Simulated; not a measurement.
# Pd4Th4, r2SCAN: a self-consistent calculation at fixed positions

Program: an electronic-structure code (development build), plane waves with its own PAW datasets. The cell is strained, with displaced atoms. It was generated, and needn't be a real material.

## Input

Lengths are in Å, energies in eV and positions fractional. Keys for the starting density, mixing and convergence are left out.

```yaml
crystal:
  lattice:
    - [7.261614, 0.020559, 0.025823]
    - [0.012964, 4.563998, -0.041875]
    - [0.02086, -0.053647, 5.910137]
  atoms:
    - { symbol: Pd, position: [0.030712, 0.240609, 0.618818] }
    - { symbol: Pd, position: [0.465056, 0.756153, 0.136582] }
    - { symbol: Pd, position: [0.521585, 0.233264, 0.896465] }
    - { symbol: Pd, position: [0.97442, 0.755972, 0.342245] }
    - { symbol: Th, position: [0.169906, 0.244831, 0.10772] }
    - { symbol: Th, position: [0.310259, 0.74698, 0.634893] }
    - { symbol: Th, position: [0.681835, 0.240855, 0.369066] }
    - { symbol: Th, position: [0.799343, 0.737202, 0.887445] }
kpoints:
  mp_grid: { grid: [3, 4, 3], shift: [0.0, 0.0, 0.0] }
magnetization:
  spin_polarized: false
scf:
  occupations: { method: gaussian, width: 0.1265 }
  lower_state_search: "off"
hamiltonian:
  pseudopotentials: { kind: paw }
  xc: r2scan
basis:
  ecutwfc: 500
```

## Result

- Free energy: -80926.8659 eV per cell, -10115.8582 eV per atom (its zero depends on the PAW datasets)
- Energy extrapolated to zero smearing: -80926.8404 eV per cell
- Valence electrons: 120
- k-points at the start of the run: 19
- Spin: not polarised

Electrons near each atom are the smooth valence density's integral over a sphere (radii in Å: Pd 1.40, Th 1.40). The spheres may overlap, only waves up to 11 Å⁻¹ are summed, and the values aren't ionic charges.

| Atom | Electrons |
|---|---|
| Pd 1 | 17.46 |
| Pd 2 | 17.53 |
| Pd 3 | 17.54 |
| Pd 4 | 17.48 |
| Th 5 | 8.54 |
| Th 6 | 8.49 |
| Th 7 | 8.50 |
| Th 8 | 8.53 |

Long-wave Fourier components of the smooth valence density, as the integral over the cell of the density times exp(-iG·r), in electrons:

| h k l | d, Å | Re | Im |
|---|---|---|---|
| 1 0 0 | 7.261 | 0.06 | -1.35 |
| 0 0 1 | 5.909 | 4.43 | -4.60 |
| 1 0 1 | 4.599 | -30.2 | -0.31 |
| 1 0 -1 | 4.567 | -33.5 | 1.40 |
| 0 1 0 | 4.563 | 3.51 | 0.06 |
| 1 1 0 | 3.874 | -0.74 | -0.75 |
| 1 -1 0 | 3.854 | -0.85 | 0.35 |
| 0 1 -1 | 3.644 | -23.5 | 0.71 |
| 2 0 0 | 3.631 | 35.5 | -0.49 |
| 0 1 1 | 3.580 | 24.1 | 0.49 |
| 1 1 -1 | 3.257 | -10.3 | 4.31 |
| 1 -1 1 | 3.257 | 1.47 | -2.88 |
| 1 1 1 | 3.223 | -5.05 | 1.35 |
| 1 -1 -1 | 3.200 | 5.33 | -4.44 |

This state isn't known to be the ground state.
